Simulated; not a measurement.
# Se8Cu2Ho4K2, a composed functional: a self-consistent calculation at fixed positions

Program: an electronic-structure code (development build), plane waves with its own PAW datasets. The cell is a crystal's, with a point defect. It was generated, and needn't be a real material.

## Input

Lengths are in Å, energies in eV and positions fractional. Keys for the starting density, mixing and convergence are left out.

```yaml
crystal:
  lattice:
    - [4.10436, -0.044097, -0.079525]
    - [2.12673, -7.03819, -0.115689]
    - [0.276761, -0.1563, -14.281221]
  atoms:
    - { symbol: Se, position: [0.534125, 0.132236, 0.726764] }
    - { symbol: Se, position: [0.607043, 0.876391, 0.22844] }
    - { symbol: Se, position: [0.015394, 0.969496, 0.990739] }
    - { symbol: Se, position: [0.024349, 0.978996, 0.460865] }
    - { symbol: Cu, position: [0.754368, 0.567033, 0.887892] }
    - { symbol: Se, position: [0.290264, 0.433853, 0.392515] }
    - { symbol: Se, position: [0.258149, 0.505303, 0.104771] }
    - { symbol: Se, position: [0.673489, 0.567914, 0.618634] }
    - { symbol: Ho, position: [0.650935, 0.738406, 0.070332] }
    - { symbol: Ho, position: [0.338036, 0.268085, 0.561701] }
    - { symbol: Ho, position: [0.429418, 0.233389, 0.930063] }
    - { symbol: Ho, position: [0.618322, 0.744526, 0.41028] }
    - { symbol: Se, position: [0.788543, 0.345339, 0.754265] }
    - { symbol: Cu, position: [0.089191, 0.697052, 0.246287] }
    - { symbol: K, position: [0.068456, 0.785852, 0.734953] }
    - { symbol: K, position: [0.91525, 0.256491, 0.246402] }
kpoints:
  mp_grid: { grid: [5, 3, 2], shift: [0.5, 0.5, 0.5] }
magnetization:
  spin_polarized: false
scf:
  occupations: { method: fermi_dirac, width: 0.073 }
hamiltonian:
  pseudopotentials: { kind: paw }
  xc: { exchange: r2scan, correlation: pbe }
basis:
  ecutwfc: 500
```

## Result

- Free energy: -105489.1430 eV per cell, -6593.0714 eV per atom (its zero depends on the PAW datasets)
- Energy extrapolated to zero smearing: -105488.6266 eV per cell
- Valence electrons: 268
- k-points at the start of the run: 15
- Spin: not polarised

Electrons near each atom are the smooth valence density's integral over a sphere (radii in Å: Se 1.40, Cu 1.40, Ho 1.40, K 1.40). The spheres may overlap, only waves up to 11 Å⁻¹ are summed, and the values aren't ionic charges.

| Atom | Electrons |
|---|---|
| Se 1 | 15.45 |
| Se 2 | 15.60 |
| Se 3 | 15.18 |
| Se 4 | 15.15 |
| Cu 5 | 18.30 |
| Se 6 | 15.16 |
| Se 7 | 15.29 |
| Se 8 | 15.13 |
| Ho 9 | 19.08 |
| Ho 10 | 18.89 |
| Ho 11 | 18.81 |
| Ho 12 | 18.87 |
| Se 13 | 15.30 |
| Cu 14 | 18.85 |
| K 15 | 7.92 |
| K 16 | 7.85 |

Long-wave Fourier components of the smooth valence density, as its integral over the cell times exp(-iG·r), in electrons:

| h k l | d, Å | Re | Im |
|---|---|---|---|
| 0 0 1 | 14.271 | 4.18 | -6.02 |
| 0 0 2 | 7.135 | 8.14 | 5.58 |
| 0 1 0 | 7.014 | -23.5 | 17.1 |
| 0 1 1 | 6.348 | 54.0 | 5.64 |
| 0 1 -1 | 6.243 | -56.0 | 15.5 |
| 0 1 2 | 5.056 | 12.7 | -0.54 |
| 0 1 -2 | 4.950 | 3.48 | -7.87 |
| 0 0 3 | 4.757 | 6.86 | -3.80 |
| 0 1 3 | 3.976 | 22.5 | -2.42 |
| 1 1 0 | 3.959 | -25.2 | 15.7 |
| 1 0 0 | 3.915 | -21.8 | 17.2 |
| 0 1 -3 | 3.899 | -11.3 | 4.42 |
| 1 1 1 | 3.858 | 13.7 | 10.1 |
| 1 0 1 | 3.805 | -20.6 | -1.01 |

This state isn't known to be the ground state.
